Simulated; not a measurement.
# As2, B3LYP: a self-consistent calculation at fixed positions

Program: an electronic-structure code (development build), plane waves with its own PAW datasets. The system is an isolated atom, molecule or cluster in a periodic box.

## Input

Lengths are in Å, energies in eV and positions fractional. Keys for the starting density, mixing and convergence are left out.

```yaml
crystal:
  lattice:
    - [10.766104, 0.0, 0.0]
    - [0.0, 11.083789, 0.0]
    - [0.0, 0.0, 12.753957]
  atoms:
    - { symbol: As, position: [0.476355242, 0.484989124, 0.597227335], spin: 1.0 }
    - { symbol: As, position: [0.523644758, 0.515010876, 0.402772665], spin: 1.0 }
kpoints:
  mp_grid: { grid: [1, 1, 1], shift: [0, 0, 0] }
magnetization:
  spin_polarized: true
scf:
  occupations: { method: fermi_dirac }
hamiltonian:
  pseudopotentials: { kind: paw }
  xc: b3lyp
basis:
  ecutwfc: 420
```

## Result

- Free energy: -9728.8520 eV per cell, -4864.4260 eV per atom (its zero depends on the PAW datasets)
- Energy extrapolated to zero smearing: -9728.8520 eV per cell
- Valence electrons: 30
- k-points at the start of the run: 1
- Spin: collinear
- Total spin moment of the cell: about 0.0 μB

Electrons near each atom are the smooth valence density's integral over a sphere (radii in Å: As 1.40). The spheres may overlap, only waves up to 11 Å⁻¹ are summed, and the values aren't ionic charges. The spin moments are the program's own, from other spheres that don't overlap.

| Atom | Electrons | Spin moment, μB |
|---|---|---|
| As 1 | 13.57 | 0.63 |
| As 2 | 13.57 | -0.63 |

Long-wave Fourier components of the smooth valence density, as its integral over the cell times exp(-iG·r), in electrons:

| h k l | d, Å | Re | Im |
|---|---|---|---|
| 0 0 1 | 12.754 | -23.9 | 0.00 |
| 0 1 0 | 11.084 | -28.8 | 0.00 |
| 1 0 0 | 10.766 | -28.5 | 0.00 |
| 0 1 1 | 8.366 | 24.5 | 0.00 |
| 0 1 -1 | 8.366 | 21.4 | 0.00 |
| 1 0 1 | 8.227 | 25.1 | 0.00 |
| 1 0 -1 | 8.227 | 20.4 | 0.00 |
| 1 1 0 | 7.723 | 27.0 | 0.00 |
| 1 -1 0 | 7.723 | 27.7 | 0.00 |
| 1 1 1 | 6.606 | -25.3 | 0.00 |
| 1 1 -1 | 6.606 | -17.8 | 0.00 |
| 1 -1 1 | 6.606 | -23.0 | 0.00 |
| 1 -1 -1 | 6.606 | -21.3 | 0.00 |
| 0 0 2 | 6.377 | 9.33 | 0.00 |

This state isn't known to be the ground state.
